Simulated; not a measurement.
# Ir2Y4In6, PBEsol: a self-consistent calculation at fixed positions

Program: an electronic-structure code (development build), plane waves with its own PAW datasets. The cell is a known structure type with other elements put in, then strained and with its atoms displaced. It was generated, and needn't be a real material.

## Input

Lengths are in Å, energies in eV and positions fractional. Keys for the starting density, mixing and convergence are left out.

```yaml
crystal:
  lattice:
    - [5.670317, -0.056983, 0.085406]
    - [-2.884508, 5.27203, -0.154262]
    - [0.130717, -0.197158, 9.004013]
  atoms:
    - { symbol: Ir, position: [0.009711, 0.998209, 0.998504] }
    - { symbol: Ir, position: [0.002945, 0.016427, 0.490117] }
    - { symbol: "Y", position: [0.674029, 0.34994, 0.55165] }
    - { symbol: "Y", position: [0.333009, 0.654174, 0.05713] }
    - { symbol: "Y", position: [0.657623, 0.340408, 0.952552] }
    - { symbol: "Y", position: [0.311903, 0.662289, 0.455786] }
    - { symbol: In, position: [0.327212, 0.161505, 0.247571] }
    - { symbol: In, position: [0.151844, 0.313777, 0.747905] }
    - { symbol: In, position: [0.841497, 0.165147, 0.255905] }
    - { symbol: In, position: [0.693598, 0.833374, 0.759431] }
    - { symbol: In, position: [0.841633, 0.679841, 0.251725] }
    - { symbol: In, position: [0.154305, 0.832827, 0.750321] }
kpoints:
  mp_grid: { grid: [4, 4, 2], shift: [0.0, 0.5, 0.5] }
magnetization:
  spin_polarized: false
scf:
  occupations: { method: fermi_dirac }
  lower_state_search: "off"
hamiltonian:
  pseudopotentials: { kind: paw }
  xc: pbesol
basis:
  ecutwfc: 420
```

## Result

- Free energy: -71936.2180 eV per cell, -5994.6848 eV per atom (its zero depends on the PAW datasets)
- Energy extrapolated to zero smearing: -71936.1021 eV per cell
- Valence electrons: 156
- k-points at the start of the run: 16
- Spin: not polarised

Electrons near each atom are the smooth valence density's integral over a sphere (radii in Å: Ir 1.40, Y 1.40, In 1.40). The spheres may overlap, only waves up to 11 Å⁻¹ are summed, and the values aren't ionic charges.

| Atom | Electrons |
|---|---|
| Ir 1 | 15.91 |
| Ir 2 | 15.90 |
| Y 3 | 8.86 |
| Y 4 | 8.84 |
| Y 5 | 8.86 |
| Y 6 | 8.86 |
| In 7 | 11.74 |
| In 8 | 11.67 |
| In 9 | 11.72 |
| In 10 | 11.74 |
| In 11 | 11.69 |
| In 12 | 11.73 |

Long-wave Fourier components of the smooth valence density, as its integral over the cell times exp(-iG·r), in electrons:

| h k l | d, Å | Re | Im |
|---|---|---|---|
| 0 0 1 | 8.995 | 0.04 | -0.99 |
| 0 1 0 | 5.239 | 23.0 | -1.04 |
| 1 -1 0 | 5.024 | 26.5 | -1.66 |
| 1 0 0 | 4.947 | 27.4 | -0.71 |
| 0 1 -1 | 4.614 | 9.03 | 2.38 |
| 0 0 2 | 4.497 | -8.59 | 2.18 |
| 1 -1 1 | 4.475 | -4.99 | -0.74 |
| 0 1 1 | 4.445 | -7.89 | 0.85 |
| 1 0 1 | 4.344 | 4.65 | 0.64 |
| 1 0 -1 | 4.325 | -8.64 | -0.99 |
| 1 -1 -1 | 4.303 | 8.87 | -2.88 |
| 0 1 -2 | 3.487 | 1.86 | -4.36 |
| 1 -1 2 | 3.431 | 1.77 | 2.33 |
| 0 1 2 | 3.343 | 1.23 | 2.12 |

This state isn't known to be the ground state.
